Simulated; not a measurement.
# MnKNa2O2, a composed functional: a self-consistent calculation at fixed positions

Program: an electronic-structure code (development build), plane waves with its own PAW datasets. The cell is a known structure type with other elements put in, at an estimated volume. It was generated, and needn't be a real material.

## Input

Lengths are in Å, energies in eV and positions fractional. Keys for the starting density, mixing and convergence are left out.

```yaml
crystal:
  lattice:
    - [0.0, 4.34874863, 0.0]
    - [4.34874863, 0.0, 0.0]
    - [2.17437381, 2.17437381, -5.47287053]
  atoms:
    - { symbol: Mn, position: [0.0, 0.0, 0.0], spin: 4.5 }
    - { symbol: K, position: [0.581, 0.581, 0.838] }
    - { symbol: Na, position: [0.266, 0.766, 0.468] }
    - { symbol: Na, position: [0.766, 0.266, 0.468] }
    - { symbol: O, position: [0.833, 0.833, 0.334] }
    - { symbol: O, position: [0.159, 0.159, 0.682] }
kpoints:
  mp_grid: { grid: [5, 5, 4], shift: [0, 0, 0] }
magnetization:
  spin_polarized: true
scf:
  occupations: { method: fermi_dirac }
hamiltonian:
  pseudopotentials: { kind: paw }
  xc:
    exchange: pbe
    correlation: pbe
    exx: { coeff: 0.439, omega: 0.162 }
basis:
  ecutwfc: 420
```

## Result

- Free energy: -9546.7886 eV per cell, -1591.1314 eV per atom (its zero depends on the PAW datasets)
- Energy extrapolated to zero smearing: -9546.7885 eV per cell
- Valence electrons: 54
- k-points at the start of the run: 33
- Spin: collinear
- Total spin moment of the cell: about 4.0 μB

Electrons near each atom are the smooth valence density's integral over a sphere (radii in Å: Mn 1.40, K 1.40, Na 1.40, O 0.95). The spheres may overlap, only waves up to 11 Å⁻¹ are summed, and the values aren't ionic charges. The spin moments are the program's own, from other spheres that don't overlap.

| Atom | Electrons | Spin moment, μB |
|---|---|---|
| Mn 1 | 15.12 | 3.27 |
| K 2 | 7.89 | -0.02 |
| Na 3 | 8.43 | 0.00 |
| Na 4 | 8.43 | 0.00 |
| O 5 | 5.75 | 0.03 |
| O 6 | 5.76 | 0.04 |

Long-wave Fourier components of the smooth valence density, as its integral over the cell times exp(-iG·r), in electrons:

| h k l | d, Å | Re | Im |
|---|---|---|---|
| 0 0 1 | 5.473 | -3.98 | 3.20 |
| 0 1 0 | 4.042 | 12.1 | 3.22 |
| 0 1 1 | 4.042 | 12.1 | -3.22 |
| 1 0 0 | 4.042 | 12.1 | 3.22 |
| 1 0 1 | 4.042 | 12.1 | -3.22 |
| 1 1 1 | 3.075 | 11.5 | 0.00 |
| 1 -1 0 | 3.075 | 11.5 | 0.00 |
| 0 1 2 | 2.795 | 0.90 | -4.05 |
| 0 1 -1 | 2.795 | 0.90 | 4.05 |
| 1 0 2 | 2.795 | 0.90 | -4.05 |
| 1 0 -1 | 2.795 | 0.90 | 4.05 |
| 0 0 2 | 2.736 | 14.7 | 9.72 |
| 1 -1 -1 | 2.681 | 20.5 | -6.61 |
| 1 1 0 | 2.681 | 20.5 | -6.61 |

This state isn't known to be the ground state.
